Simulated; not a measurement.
# PdH3Eu, PBE: a self-consistent calculation at fixed positions

Program: an electronic-structure code (development build), plane waves with its own PAW datasets. The cell is strained, with displaced atoms. It was generated, and needn't be a real material.

## Input

Lengths are in Å, energies in eV and positions fractional. Keys for the starting density, mixing and convergence are left out.

```yaml
crystal:
  lattice:
    - [3.807792, 0.00029, -0.000376]
    - [0.00029, 3.791666, 0.000328]
    - [-0.000376, 0.000328, 3.802116]
  atoms:
    - { symbol: Pd, position: [0.032201, 0.010887, 0.985968] }
    - { symbol: H, position: [0.514619, 0.963594, 0.025765] }
    - { symbol: H, position: [0.991873, 0.502652, 0.994586] }
    - { symbol: H, position: [0.008857, 0.993861, 0.498985] }
    - { symbol: Eu, position: [0.518243, 0.49777, 0.475056] }
kpoints:
  mp_grid: { grid: [5, 5, 5], shift: [0.5, 0.0, 0.0] }
magnetization:
  spin_polarized: false
scf:
  occupations: { method: fermi_dirac }
  lower_state_search: "off"
hamiltonian:
  pseudopotentials: { kind: paw }
  xc: pbe
basis:
  ecutwfc: 420
```

## Result

- Free energy: -15782.7774 eV per cell, -3156.5555 eV per atom (its zero depends on the PAW datasets)
- Energy extrapolated to zero smearing: -15782.3671 eV per cell
- Valence electrons: 38
- k-points at the start of the run: 63
- Spin: not polarised

Electrons near each atom are the smooth valence density's integral over a sphere (radii in Å: Pd 1.40, H 0.66, Eu 1.40). The spheres may overlap, only waves up to 11 Å⁻¹ are summed, and the values aren't ionic charges.

| Atom | Electrons |
|---|---|
| Pd 1 | 17.51 |
| H 2 | 0.64 |
| H 3 | 0.64 |
| H 4 | 0.64 |
| Eu 5 | 14.74 |

Long-wave Fourier components of the smooth valence density, as its integral over the cell times exp(-iG·r), in electrons:

| h k l | d, Å | Re | Im |
|---|---|---|---|
| 1 0 0 | 3.808 | 2.66 | -1.35 |
| 0 0 1 | 3.802 | 2.95 | -0.72 |
| 0 1 0 | 3.792 | 2.82 | -0.87 |
| 1 0 -1 | 2.691 | 17.9 | -5.38 |
| 1 0 1 | 2.690 | 18.6 | -0.60 |
| 1 1 0 | 2.687 | 18.2 | -3.84 |
| 1 -1 0 | 2.687 | 18.5 | -2.43 |
| 0 1 1 | 2.685 | 18.5 | 1.68 |
| 0 1 -1 | 2.685 | 18.4 | -2.64 |
| 1 -1 -1 | 2.194 | 0.13 | 0.18 |
| 1 1 -1 | 2.194 | -0.23 | -1.35 |
| 1 1 1 | 2.194 | -0.08 | -1.93 |
| 1 -1 1 | 2.194 | 0.11 | -0.35 |
| 2 0 0 | 1.904 | 12.7 | -3.99 |

This state isn't known to be the ground state.
